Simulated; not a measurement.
# O3SrHf, PBE: a self-consistent calculation at fixed positions

Program: an electronic-structure code (development build), plane waves with its own PAW datasets. The cell matches entry 1010425 of the Crystallography Open Database, at 1.066 times its volume per atom.

## Input

Lengths are in Å, energies in eV and positions fractional. Keys for the starting density, mixing and convergence are left out.

```yaml
crystal:
  lattice:
    - [4.156509, 0.0, 0.0]
    - [0.0, 4.156509, 0.0]
    - [0.0, 0.0, 4.156509]
  atoms:
    - { symbol: O, position: [0.5, 0.0, 0.0] }
    - { symbol: O, position: [0.0, 0.5, 0.0] }
    - { symbol: O, position: [0.0, 0.0, 0.5] }
    - { symbol: Sr, position: [0.5, 0.5, 0.5] }
    - { symbol: Hf, position: [0.0, 0.0, 0.0] }
kpoints:
  mp_grid: { grid: [4, 4, 4], shift: [0.0, 0.0, 0.0] }
magnetization:
  spin_polarized: false
scf:
  occupations: { method: fermi_dirac }
  lower_state_search: "off"
hamiltonian:
  pseudopotentials: { kind: paw }
  xc: pbe
basis:
  ecutwfc: 420
```

## Result

- Free energy: -20976.9336 eV per cell, -4195.3867 eV per atom (its zero depends on the PAW datasets)
- Energy extrapolated to zero smearing: -20976.9336 eV per cell
- Valence electrons: 54
- k-points at the start of the run: 10
- Spin: not polarised

Electrons near each atom are the smooth valence density's integral over a sphere (radii in Å: O 0.95, Sr 1.40, Hf 1.40). The spheres may overlap, only waves up to 11 Å⁻¹ are summed, and the values aren't ionic charges.

| Atom | Electrons |
|---|---|
| O 1 | 5.74 |
| O 2 | 5.74 |
| O 3 | 5.74 |
| Sr 4 | 7.95 |
| Hf 5 | 24.48 |

Long-wave Fourier components of the smooth valence density, as its integral over the cell times exp(-iG·r), in electrons:

| h k l | d, Å | Re | Im |
|---|---|---|---|
| 0 0 1 | 4.157 | 19.5 | 0.00 |
| 0 1 0 | 4.157 | 19.5 | 0.00 |
| 1 0 0 | 4.157 | 19.5 | 0.00 |
| 0 1 1 | 2.939 | 17.1 | 0.00 |
| 0 1 -1 | 2.939 | 17.1 | 0.00 |
| 1 0 1 | 2.939 | 17.1 | 0.00 |
| 1 0 -1 | 2.939 | 17.1 | 0.00 |
| 1 1 0 | 2.939 | 17.1 | 0.00 |
| 1 -1 0 | 2.939 | 17.1 | 0.00 |
| 1 1 1 | 2.400 | -0.07 | 0.00 |
| 1 1 -1 | 2.400 | -0.07 | 0.00 |
| 1 -1 1 | 2.400 | -0.07 | 0.00 |
| 1 -1 -1 | 2.400 | -0.07 | 0.00 |
| 0 0 2 | 2.078 | 24.9 | 0.00 |

This state isn't known to be the ground state.
